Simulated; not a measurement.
# F11Hf2VNa, a composed functional: a self-consistent calculation at fixed positions

Program: an electronic-structure code (development build), plane waves with its own PAW datasets. The cell matches entry 1532199 of the Crystallography Open Database, at 0.992 times its volume per atom.

## Input

Lengths are in Å, energies in eV and positions fractional. Keys for the starting density, mixing and convergence are left out.

```yaml
crystal:
  lattice:
    - [4.539793, 3.370067, 0.0]
    - [4.539793, -3.370067, 0.0]
    - [3.393871, 0.0, -6.92775]
  atoms:
    - { symbol: F, position: [0.26589, 0.26589, 0.89111] }
    - { symbol: F, position: [0.73411, 0.73411, 0.10889] }
    - { symbol: Hf, position: [0.50282, 0.50282, 0.7662] }
    - { symbol: Hf, position: [0.49718, 0.49718, 0.2338] }
    - { symbol: V, position: [0.0, 0.0, 0.5] }
    - { symbol: F, position: [0.5, 0.5, 0.5] }
    - { symbol: F, position: [0.22143, 0.80249, 0.69197] }
    - { symbol: F, position: [0.19751, 0.77857, 0.30803] }
    - { symbol: F, position: [0.77857, 0.19751, 0.30803] }
    - { symbol: F, position: [0.80249, 0.22143, 0.69197] }
    - { symbol: F, position: [0.33117, 0.66883, 0.0] }
    - { symbol: F, position: [0.66883, 0.33117, 0.0] }
    - { symbol: Na, position: [0.0, 0.0, 0.0] }
    - { symbol: F, position: [0.25288, 0.25288, 0.35132] }
    - { symbol: F, position: [0.74712, 0.74712, 0.64868] }
kpoints:
  mp_grid: { grid: [4, 4, 3], shift: [0.5, 0.5, 0.0] }
magnetization:
  spin_polarized: false
scf:
  occupations: { method: fermi_dirac, width: 0.0717 }
  lower_state_search: "off"
hamiltonian:
  pseudopotentials: { kind: paw }
  xc: { exchange: { rpw86: 0.43, rpbe: 0.57 }, correlation: lyp }
basis:
  ecutwfc: 420
```

## Result

- Free energy: -44881.9182 eV per cell, -2992.1279 eV per atom (its zero depends on the PAW datasets)
- Energy extrapolated to zero smearing: -44881.7805 eV per cell
- Valence electrons: 151
- k-points at the start of the run: 16
- Spin: not polarised

Electrons near each atom are the smooth valence density's integral over a sphere (radii in Å: F 0.96, Hf 1.40, V 1.40, Na 1.40). The spheres may overlap, only waves up to 11 Å⁻¹ are summed, and the values aren't ionic charges.

| Atom | Electrons |
|---|---|
| F 1 | 6.76 |
| F 2 | 6.76 |
| Hf 3 | 24.47 |
| Hf 4 | 24.47 |
| V 5 | 12.18 |
| F 6 | 6.80 |
| F 7 | 6.76 |
| F 8 | 6.76 |
| F 9 | 6.76 |
| F 10 | 6.76 |
| F 11 | 6.79 |
| F 12 | 6.79 |
| Na 13 | 8.44 |
| F 14 | 6.77 |
| F 15 | 6.77 |

Long-wave Fourier components of the smooth valence density, as its integral over the cell times exp(-iG·r), in electrons:

| h k l | d, Å | Re | Im |
|---|---|---|---|
| 0 0 1 | 6.928 | 1.02 | 0.00 |
| 0 1 0 | 5.195 | -33.0 | 0.00 |
| 1 0 0 | 5.195 | -33.0 | 0.00 |
| 0 1 1 | 4.861 | -12.7 | 0.00 |
| 1 0 1 | 4.861 | -12.7 | 0.00 |
| 1 1 1 | 4.479 | 0.63 | 0.00 |
| 1 1 0 | 4.077 | 75.8 | 0.00 |
| 0 1 -1 | 3.689 | -6.60 | 0.00 |
| 1 0 -1 | 3.689 | -6.60 | 0.00 |
| 1 1 2 | 3.509 | -24.1 | 0.00 |
| 0 0 2 | 3.464 | -21.5 | 0.00 |
| 1 -1 0 | 3.370 | 55.4 | 0.00 |
| 0 1 2 | 3.347 | 57.9 | 0.00 |
| 1 0 2 | 3.347 | 57.9 | 0.00 |

This state isn't known to be the ground state.
